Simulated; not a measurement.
# Dy4Ge4Rh2, a composed functional: a self-consistent calculation at fixed positions

Program: an electronic-structure code (development build), plane waves with its own PAW datasets. The cell is a known structure type with other elements put in, at an estimated volume. It was generated, and needn't be a real material.

## Input

Lengths are in Å, energies in eV and positions fractional. Keys for the starting density, mixing and convergence are left out.

```yaml
crystal:
  lattice:
    - [7.034469, 0.0, 0.0]
    - [0.0, 7.034469, 0.0]
    - [0.0, 0.0, 4.300457]
  atoms:
    - { symbol: Dy, position: [0.17662, 0.67662, 0.5] }
    - { symbol: Dy, position: [0.32338, 0.17662, 0.5] }
    - { symbol: Dy, position: [0.82338, 0.32338, 0.5] }
    - { symbol: Dy, position: [0.67662, 0.82338, 0.5] }
    - { symbol: Ge, position: [0.6275, 0.1275, 0.0] }
    - { symbol: Ge, position: [0.8725, 0.6275, 0.0] }
    - { symbol: Ge, position: [0.3725, 0.8725, 0.0] }
    - { symbol: Ge, position: [0.1275, 0.3725, 0.0] }
    - { symbol: Rh, position: [0.0, 0.0, 0.0] }
    - { symbol: Rh, position: [0.5, 0.5, 0.0] }
kpoints:
  mp_grid: { grid: [3, 3, 4], shift: [0.0, 0.0, 0.0] }
magnetization:
  spin_polarized: false
scf:
  occupations: { method: gaussian, width: 0.0235 }
  lower_state_search: "off"
hamiltonian:
  pseudopotentials: { kind: paw }
  xc: { exchange: { rpw86: 0.65, slater: 0.35 }, correlation: pbe }
basis:
  ecutwfc: 420
```

## Result

- Free energy: -72016.7841 eV per cell, -7201.6784 eV per atom (its zero depends on the PAW datasets)
- Energy extrapolated to zero smearing: -72016.7480 eV per cell
- Valence electrons: 170
- k-points at the start of the run: 9
- Spin: not polarised

Electrons near each atom are the smooth valence density's integral over a sphere (radii in Å: Dy 1.40, Ge 1.40, Rh 1.40). The spheres may overlap, only waves up to 11 Å⁻¹ are summed, and the values aren't ionic charges.

| Atom | Electrons |
|---|---|
| Dy 1 | 17.91 |
| Dy 2 | 17.91 |
| Dy 3 | 17.91 |
| Dy 4 | 17.91 |
| Ge 5 | 13.07 |
| Ge 6 | 13.07 |
| Ge 7 | 13.07 |
| Ge 8 | 13.07 |
| Rh 9 | 15.97 |
| Rh 10 | 15.97 |

Long-wave Fourier components of the smooth valence density, as its integral over the cell times exp(-iG·r), in electrons:

| h k l | d, Å | Re | Im |
|---|---|---|---|
| 1 1 0 | 4.974 | -7.78 | 0.00 |
| 1 -1 0 | 4.974 | -7.78 | 0.00 |
| 0 0 1 | 4.301 | 10.5 | 0.00 |
| 0 2 0 | 3.517 | -11.0 | 0.00 |
| 2 0 0 | 3.517 | -11.0 | 0.00 |
| 1 1 1 | 3.253 | 13.9 | 0.00 |
| 1 1 -1 | 3.253 | 13.9 | 0.00 |
| 1 -1 1 | 3.253 | 13.9 | 0.00 |
| 1 -1 -1 | 3.253 | 13.9 | 0.00 |
| 1 2 0 | 3.146 | -8.60 | 0.00 |
| 1 -2 0 | 3.146 | 8.60 | 0.00 |
| 2 1 0 | 3.146 | 8.60 | 0.00 |
| 2 -1 0 | 3.146 | -8.60 | 0.00 |
| 0 2 1 | 2.723 | 46.8 | 0.00 |

This state isn't known to be the ground state.
